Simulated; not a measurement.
# SrFeO2, revPBE0: a self-consistent calculation at fixed positions

Program: an electronic-structure code (development build), plane waves with its own PAW datasets. The cell is strained, with displaced atoms. It was generated, and needn't be a real material.

## Input

Lengths are in Å, energies in eV and positions fractional. Keys for the starting density, mixing and convergence are left out.

```yaml
crystal:
  lattice:
    - [4.015928, -0.05281, 0.06064]
    - [-0.05281, 3.966186, -0.085936]
    - [0.052796, -0.07482, 3.52307]
  atoms:
    - { symbol: Sr, position: [0.495158, 0.506681, 0.510665], spin: 0.0 }
    - { symbol: Fe, position: [0.002366, 0.001966, 0.995191], spin: 4.0 }
    - { symbol: O, position: [0.502821, 0.997924, 0.991663], spin: 0.0 }
    - { symbol: O, position: [0.009708, 0.500243, 0.001773], spin: 0.0 }
kpoints:
  mp_grid: { grid: [3, 3, 3], shift: [0, 0, 0] }
magnetization:
  spin_polarized: true
scf:
  occupations: { method: gaussian, width: 0.0367 }
hamiltonian:
  pseudopotentials: { kind: paw }
  xc: revpbe0
basis:
  ecutwfc: 420
```

## Result

The hybrid ran on the mesh above. Its free energy and density were then corrected to a 5×5×5 mesh, by adding the change that a revPBE run showed between the two meshes.

- Free energy: -9172.0355 eV per cell, -2293.0089 eV per atom (its zero depends on the PAW datasets)
- Valence electrons: 38
- k-points at the start of the run: 14
- Spin: collinear
- Total spin moment of the cell: about 4.2 μB

Electrons near each atom are the smooth valence density's integral over a sphere (radii in Å: Sr 1.40, Fe 1.40, O 0.95). The spheres may overlap, only waves up to 11 Å⁻¹ are summed, and the values aren't ionic charges. The spin moments are the program's own, from other spheres that don't overlap.

| Atom | Electrons | Spin moment, μB |
|---|---|---|
| Sr 1 | 8.09 | -0.01 |
| Fe 2 | 15.66 | 3.46 |
| O 3 | 5.75 | 0.15 |
| O 4 | 5.75 | 0.15 |

Long-wave Fourier components of the smooth valence density, as its integral over the cell times exp(-iG·r), in electrons:

| h k l | d, Å | Re | Im |
|---|---|---|---|
| 1 0 0 | 4.014 | 6.60 | -0.61 |
| 0 1 0 | 3.962 | 6.62 | 0.17 |
| 0 0 1 | 3.519 | 16.7 | 0.95 |
| 1 -1 0 | 2.857 | 6.48 | 0.69 |
| 1 1 0 | 2.784 | 6.38 | -0.05 |
| 0 1 -1 | 2.688 | 14.6 | -0.56 |
| 1 0 1 | 2.685 | 14.6 | -0.44 |
| 1 0 -1 | 2.609 | 14.2 | -0.01 |
| 0 1 1 | 2.578 | 14.0 | 0.10 |
| 1 -1 1 | 2.276 | -0.85 | 0.42 |
| 1 1 -1 | 2.194 | -0.61 | -0.31 |
| 1 1 1 | 2.174 | -0.51 | 0.33 |
| 1 -1 -1 | 2.164 | -0.48 | -0.23 |
| 2 0 0 | 2.007 | 17.0 | -0.60 |

This state isn't known to be the ground state. A hybrid can settle in a wrong state on a partly filled d or f shell, so these values are doubtful.
